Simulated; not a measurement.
# O4F4Sb4, PBE: a self-consistent calculation at fixed positions

Program: an electronic-structure code (development build), plane waves with its own PAW datasets. The cell is a slab in vacuum. It was generated, and needn't be a real material.

## Input

Lengths are in Å, energies in eV and positions fractional. Keys for the starting density, mixing and convergence are left out.

```yaml
crystal:
  lattice:
    - [5.522388, 0.0, 0.0]
    - [-0.02301, 9.128329, 0.0]
    - [0.0, 0.0, 16.202491]
  atoms:
    - { symbol: O, position: [0.084695, 0.041282, 0.068981] }
    - { symbol: O, position: [0.573406, 0.442232, 0.200964] }
    - { symbol: O, position: [0.404882, 0.526356, 0.059007] }
    - { symbol: O, position: [0.906539, 0.910372, 0.185793] }
    - { symbol: F, position: [0.035, 0.243783, 0.197528] }
    - { symbol: F, position: [0.555203, 0.224043, 0.0699] }
    - { symbol: F, position: [0.433858, 0.752338, 0.186353] }
    - { symbol: F, position: [0.916092, 0.740448, 0.059564] }
    - { symbol: Sb, position: [0.245936, 0.036671, 0.188919] }
    - { symbol: Sb, position: [0.722044, 0.435257, 0.055299] }
    - { symbol: Sb, position: [0.240518, 0.562581, 0.181266] }
    - { symbol: Sb, position: [0.787757, 0.929345, 0.076033] }
kpoints:
  mp_grid: { grid: [3, 2, 1], shift: [0.0, 0.0, 0.0] }
magnetization:
  spin_polarized: false
scf:
  occupations: { method: methfessel_paxton, width: 0.0156 }
  lower_state_search: "off"
hamiltonian:
  pseudopotentials: { kind: paw }
  xc: pbe
basis:
  ecutwfc: 420
```

## Result

- Free energy: -31435.7477 eV per cell, -2619.6456 eV per atom (its zero depends on the PAW datasets)
- Energy extrapolated to zero smearing: -31435.7477 eV per cell
- Valence electrons: 112
- k-points at the start of the run: 4
- Spin: not polarised

Electrons near each atom are the smooth valence density's integral over a sphere (radii in Å: O 0.95, F 0.96, Sb 1.40). The spheres may overlap, only waves up to 11 Å⁻¹ are summed, and the values aren't ionic charges.

| Atom | Electrons |
|---|---|
| O 1 | 5.67 |
| O 2 | 5.44 |
| O 3 | 5.64 |
| O 4 | 5.68 |
| F 5 | 6.60 |
| F 6 | 6.63 |
| F 7 | 6.67 |
| F 8 | 6.75 |
| Sb 9 | 12.76 |
| Sb 10 | 12.93 |
| Sb 11 | 12.87 |
| Sb 12 | 13.67 |

Long-wave Fourier components of the smooth valence density, as its integral over the cell times exp(-iG·r), in electrons:

| h k l | d, Å | Re | Im |
|---|---|---|---|
| 0 0 1 | 16.203 | 71.1 | -72.9 |
| 0 1 0 | 9.128 | 0.94 | 3.09 |
| 0 0 2 | 8.101 | -1.84 | -74.3 |
| 0 1 1 | 7.953 | 2.42 | -0.51 |
| 0 1 -1 | 7.953 | -2.86 | 4.40 |
| 0 1 2 | 6.059 | 0.69 | -4.30 |
| 0 1 -2 | 6.059 | -6.42 | 2.05 |
| 1 0 0 | 5.522 | 1.46 | 0.70 |
| 0 0 3 | 5.401 | -27.6 | -25.5 |
| 1 0 1 | 5.227 | -10.2 | 10.4 |
| 1 0 -1 | 5.227 | 11.6 | 13.0 |
| 1 -1 0 | 4.730 | 19.6 | -3.78 |
| 1 1 0 | 4.720 | 20.6 | 3.56 |
| 0 1 3 | 4.648 | -3.96 | -5.76 |

This state isn't known to be the ground state.
